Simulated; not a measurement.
# Ni2Ga2Tm, PBE: a self-consistent calculation at fixed positions

Program: an electronic-structure code (development build), plane waves with its own PAW datasets. The cell is a known structure type with other elements put in, then strained and with its atoms displaced. It was generated, and needn't be a real material.

## Input

Lengths are in Å, energies in eV and positions fractional. Keys for the starting density, mixing and convergence are left out.

```yaml
crystal:
  lattice:
    - [-0.008216, 3.94122, 0.001118]
    - [3.908998, -0.008216, 0.018536]
    - [1.927857, 1.965143, -4.619191]
  atoms:
    - { symbol: Ni, position: [0.750629, 0.19514, 0.463589] }
    - { symbol: Ni, position: [0.211798, 0.746893, 0.495291] }
    - { symbol: Ga, position: [0.381947, 0.399225, 0.187804] }
    - { symbol: Ga, position: [0.596384, 0.682401, 0.73876] }
    - { symbol: Tm, position: [0.034628, 0.074181, 0.965947] }
kpoints:
  mp_grid: { grid: [5, 5, 4], shift: [0.0, 0.5, 0.0] }
magnetization:
  spin_polarized: false
scf:
  occupations: { method: fermi_dirac }
  lower_state_search: "off"
hamiltonian:
  pseudopotentials: { kind: paw }
  xc: pbe
basis:
  ecutwfc: 420
```

## Result

- Free energy: -32156.6319 eV per cell, -6431.3264 eV per atom (its zero depends on the PAW datasets)
- Energy extrapolated to zero smearing: -32156.4266 eV per cell
- Valence electrons: 85
- k-points at the start of the run: 51
- Spin: not polarised

Electrons near each atom are the smooth valence density's integral over a sphere (radii in Å: Ni 1.38, Ga 1.40, Tm 1.40). The spheres may overlap, only waves up to 11 Å⁻¹ are summed, and the values aren't ionic charges.

| Atom | Electrons |
|---|---|
| Ni 1 | 18.24 |
| Ni 2 | 17.99 |
| Ga 3 | 12.84 |
| Ga 4 | 13.34 |
| Tm 5 | 21.10 |

Long-wave Fourier components of the smooth valence density, as its integral over the cell times exp(-iG·r), in electrons:

| h k l | d, Å | Re | Im |
|---|---|---|---|
| 0 0 1 | 4.629 | -9.22 | 0.80 |
| 1 0 0 | 3.627 | 4.97 | -4.42 |
| 1 0 1 | 3.626 | 2.60 | -4.63 |
| 0 1 0 | 3.614 | 8.07 | -3.77 |
| 0 1 1 | 3.589 | -7.83 | -6.25 |
| 1 -1 0 | 2.781 | 5.59 | 10.8 |
| 1 1 1 | 2.769 | 6.98 | -16.9 |
| 0 1 -1 | 2.433 | 18.5 | -13.7 |
| 1 0 -1 | 2.430 | 14.8 | -6.96 |
| 1 0 2 | 2.429 | 19.1 | 6.55 |
| 0 1 2 | 2.411 | 26.8 | 4.21 |
| 1 -1 1 | 2.391 | 34.8 | 7.06 |
| 1 1 0 | 2.384 | 33.4 | -1.46 |
| 1 -1 -1 | 2.377 | 40.9 | -3.25 |

This state isn't known to be the ground state.
